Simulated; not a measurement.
# RuBr2, PBE: a self-consistent calculation at fixed positions

Program: an electronic-structure code (development build), plane waves with its own PAW datasets. The cell is a known structure type with other elements put in, then strained and with its atoms displaced. It was generated, and needn't be a real material.

## Input

Lengths are in Å, energies in eV and positions fractional. Keys for the starting density, mixing and convergence are left out.

```yaml
crystal:
  lattice:
    - [1.850554, 3.203682, -0.001354]
    - [-1.89619, 3.23003, 0.046092]
    - [-0.062841, -2.102075, 5.791908]
  atoms:
    - { symbol: Ru, position: [0.987143, 0.024372, 0.005698] }
    - { symbol: Br, position: [0.239804, 0.262936, 0.757304] }
    - { symbol: Br, position: [0.74352, 0.742971, 0.249306] }
kpoints:
  mp_grid: { grid: [6, 6, 3], shift: [0.0, 0.5, 0.5] }
magnetization:
  spin_polarized: false
scf:
  occupations: { method: fermi_dirac }
  lower_state_search: "off"
hamiltonian:
  pseudopotentials: { kind: paw }
  xc: pbe
basis:
  ecutwfc: 420
```

## Result

- Free energy: -11445.1205 eV per cell, -3815.0402 eV per atom (its zero depends on the PAW datasets)
- Energy extrapolated to zero smearing: -11445.1151 eV per cell
- Valence electrons: 30
- k-points at the start of the run: 54
- Spin: not polarised

Electrons near each atom are the smooth valence density's integral over a sphere (radii in Å: Ru 1.40, Br 1.40). The spheres may overlap, only waves up to 11 Å⁻¹ are summed, and the values aren't ionic charges.

| Atom | Electrons |
|---|---|
| Ru 1 | 15.03 |
| Br 2 | 6.13 |
| Br 3 | 6.13 |

Long-wave Fourier components of the smooth valence density, as its integral over the cell times exp(-iG·r), in electrons:

| h k l | d, Å | Re | Im |
|---|---|---|---|
| 0 0 1 | 5.805 | 14.1 | -0.50 |
| 0 1 0 | 3.218 | 9.76 | -1.56 |
| 1 0 0 | 3.155 | 10.2 | 0.82 |
| 1 1 -1 | 3.155 | 10.3 | -0.36 |
| 1 0 -1 | 3.033 | 3.97 | 0.72 |
| 1 1 0 | 3.031 | 4.00 | -0.92 |
| 0 1 -1 | 3.021 | 3.96 | -1.17 |
| 0 0 2 | 2.902 | 4.14 | -0.46 |
| 0 1 1 | 2.646 | 12.6 | -1.79 |
| 1 1 -2 | 2.570 | 12.1 | 0.28 |
| 1 0 1 | 2.569 | 12.1 | 0.50 |
| 1 0 -2 | 2.382 | 7.25 | 1.13 |
| 1 1 1 | 2.380 | 7.23 | -0.83 |
| 0 1 -2 | 2.344 | 7.39 | -0.61 |

This state isn't known to be the ground state.
